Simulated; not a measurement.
# Ir4Ge8Gd4, PBE: a self-consistent calculation at fixed positions

Program: an electronic-structure code (development build), plane waves with its own PAW datasets. The cell is a known structure type with other elements put in, then strained and with its atoms displaced. It was generated, and needn't be a real material.

## Input

Lengths are in Å, energies in eV and positions fractional. Keys for the starting density, mixing and convergence are left out.

```yaml
crystal:
  lattice:
    - [-0.012795, -0.001714, 8.719138]
    - [4.207271, -0.008832, -0.006184]
    - [2.093503, 7.845909, -4.364212]
  atoms:
    - { symbol: Ir, position: [0.402796, 0.36694, 0.287976] }
    - { symbol: Ir, position: [0.114642, 0.606003, 0.728137] }
    - { symbol: Ir, position: [0.599432, 0.60982, 0.704366] }
    - { symbol: Ir, position: [0.874047, 0.369789, 0.273546] }
    - { symbol: Ge, position: [0.63875, 0.215689, 0.612501] }
    - { symbol: Ge, position: [0.055614, 0.793378, 0.39031] }
    - { symbol: Ge, position: [0.343047, 0.800608, 0.374075] }
    - { symbol: Ge, position: [0.939792, 0.194325, 0.592743] }
    - { symbol: Ge, position: [0.563704, 0.448842, 0.147682] }
    - { symbol: Ge, position: [0.42109, 0.597747, 0.842249] }
    - { symbol: Gd, position: [0.255401, 0.005984, 0.001028] }
    - { symbol: Gd, position: [0.750975, 0.995938, 0.001057] }
    - { symbol: Ge, position: [0.079623, 0.436422, 0.157257] }
    - { symbol: Ge, position: [0.910639, 0.58709, 0.834196] }
    - { symbol: Gd, position: [0.712012, 0.76735, 0.418224] }
    - { symbol: Gd, position: [0.291952, 0.250953, 0.562256] }
kpoints:
  mp_grid: { grid: [3, 5, 3], shift: [0.5, 0.0, 0.5] }
magnetization:
  spin_polarized: false
scf:
  occupations: { method: fermi_dirac }
  lower_state_search: "off"
hamiltonian:
  pseudopotentials: { kind: paw }
  xc: pbe
basis:
  ecutwfc: 420
```

## Result

- Free energy: -119411.3931 eV per cell, -7463.2121 eV per atom (its zero depends on the PAW datasets)
- Energy extrapolated to zero smearing: -119409.7845 eV per cell
- Valence electrons: 252
- k-points at the start of the run: 23
- Spin: not polarised

Electrons near each atom are the smooth valence density's integral over a sphere (radii in Å: Ir 1.40, Ge 1.40, Gd 1.40). The spheres may overlap, only waves up to 11 Å⁻¹ are summed, and the values aren't ionic charges.

| Atom | Electrons |
|---|---|
| Ir 1 | 16.44 |
| Ir 2 | 16.23 |
| Ir 3 | 16.51 |
| Ir 4 | 16.28 |
| Ge 5 | 13.71 |
| Ge 6 | 13.25 |
| Ge 7 | 13.50 |
| Ge 8 | 13.23 |
| Ge 9 | 13.55 |
| Ge 10 | 13.41 |
| Gd 11 | 15.86 |
| Gd 12 | 15.84 |
| Ge 13 | 13.17 |
| Ge 14 | 13.29 |
| Gd 15 | 16.05 |
| Gd 16 | 16.10 |

Long-wave Fourier components of the smooth valence density, as its integral over the cell times exp(-iG·r), in electrons:

| h k l | d, Å | Re | Im |
|---|---|---|---|
| 0 0 1 | 7.849 | -20.6 | -3.27 |
| 1 0 -1 | 7.624 | 4.57 | -0.62 |
| 1 0 0 | 7.621 | -3.55 | 0.12 |
| 1 0 -2 | 4.488 | -7.85 | -2.82 |
| 1 0 1 | 4.486 | -4.40 | -0.84 |
| 2 0 -1 | 4.360 | -21.3 | -0.81 |
| 0 1 0 | 4.068 | -36.4 | 1.35 |
| 0 1 1 | 4.060 | -11.3 | 1.25 |
| 0 0 2 | 3.925 | -13.0 | 0.63 |
| 2 0 -2 | 3.812 | -3.02 | 6.05 |
| 2 0 0 | 3.811 | -3.50 | 3.27 |
| 1 -1 -1 | 3.793 | -0.43 | 1.95 |
| 1 1 0 | 3.785 | 4.16 | 1.46 |
| 1 -1 0 | 3.420 | 3.53 | -0.68 |

This state isn't known to be the ground state.
